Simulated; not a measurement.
# AgInSe2, PBE: a self-consistent calculation at fixed positions

Program: an electronic-structure code (development build), plane waves with its own PAW datasets. The cell is a known structure type with other elements put in, then strained and with its atoms displaced. It was generated, and needn't be a real material.

## Input

Lengths are in Å, energies in eV and positions fractional. Keys for the starting density, mixing and convergence are left out.

```yaml
crystal:
  lattice:
    - [1.91785, 3.368343, 0.00706]
    - [-1.905512, 3.36122, 0.01759]
    - [-1.92985, 1.145363, 7.412588]
  atoms:
    - { symbol: Ag, position: [0.087325, 0.743745, 0.463026] }
    - { symbol: In, position: [0.00602, 0.972314, 0.011245] }
    - { symbol: Se, position: [0.276182, 0.466034, 0.79729] }
    - { symbol: Se, position: [0.769811, 0.490629, 0.23203] }
kpoints:
  mp_grid: { grid: [6, 6, 3], shift: [0.5, 0.0, 0.0] }
magnetization:
  spin_polarized: false
scf:
  occupations: { method: fermi_dirac }
  lower_state_search: "off"
hamiltonian:
  pseudopotentials: { kind: paw }
  xc: pbe
basis:
  ecutwfc: 420
```

## Result

- Free energy: -24127.6032 eV per cell, -6031.9008 eV per atom (its zero depends on the PAW datasets)
- Energy extrapolated to zero smearing: -24127.6000 eV per cell
- Valence electrons: 64
- k-points at the start of the run: 54
- Spin: not polarised

Electrons near each atom are the smooth valence density's integral over a sphere (radii in Å: Ag 1.40, In 1.40, Se 1.40). The spheres may overlap, only waves up to 11 Å⁻¹ are summed, and the values aren't ionic charges.

| Atom | Electrons |
|---|---|
| Ag 1 | 18.01 |
| In 2 | 11.41 |
| Se 3 | 15.09 |
| Se 4 | 15.09 |

Long-wave Fourier components of the smooth valence density, as the integral over the cell of the density times exp(-iG·r), in electrons:

| h k l | d, Å | Re | Im |
|---|---|---|---|
| 0 0 1 | 7.403 | 0.49 | -5.39 |
| 0 0 2 | 3.701 | -0.61 | 9.33 |
| 1 1 0 | 3.323 | 13.3 | 12.9 |
| 1 0 0 | 3.292 | 19.1 | -7.25 |
| 0 1 1 | 3.287 | 8.69 | -12.2 |
| 1 1 1 | 3.227 | -18.1 | -9.97 |
| 1 0 -1 | 3.190 | -23.6 | 10.7 |
| 0 1 0 | 3.173 | -15.0 | 11.4 |
| 1 1 -1 | 2.868 | 19.1 | -5.82 |
| 0 1 2 | 2.859 | 21.2 | 9.96 |
| 1 0 1 | 2.854 | 15.5 | -1.81 |
| 1 1 2 | 2.692 | 0.42 | 12.9 |
| 1 0 -2 | 2.666 | 5.15 | -9.38 |
| 0 1 -1 | 2.648 | -1.18 | -10.9 |

This state isn't known to be the ground state.
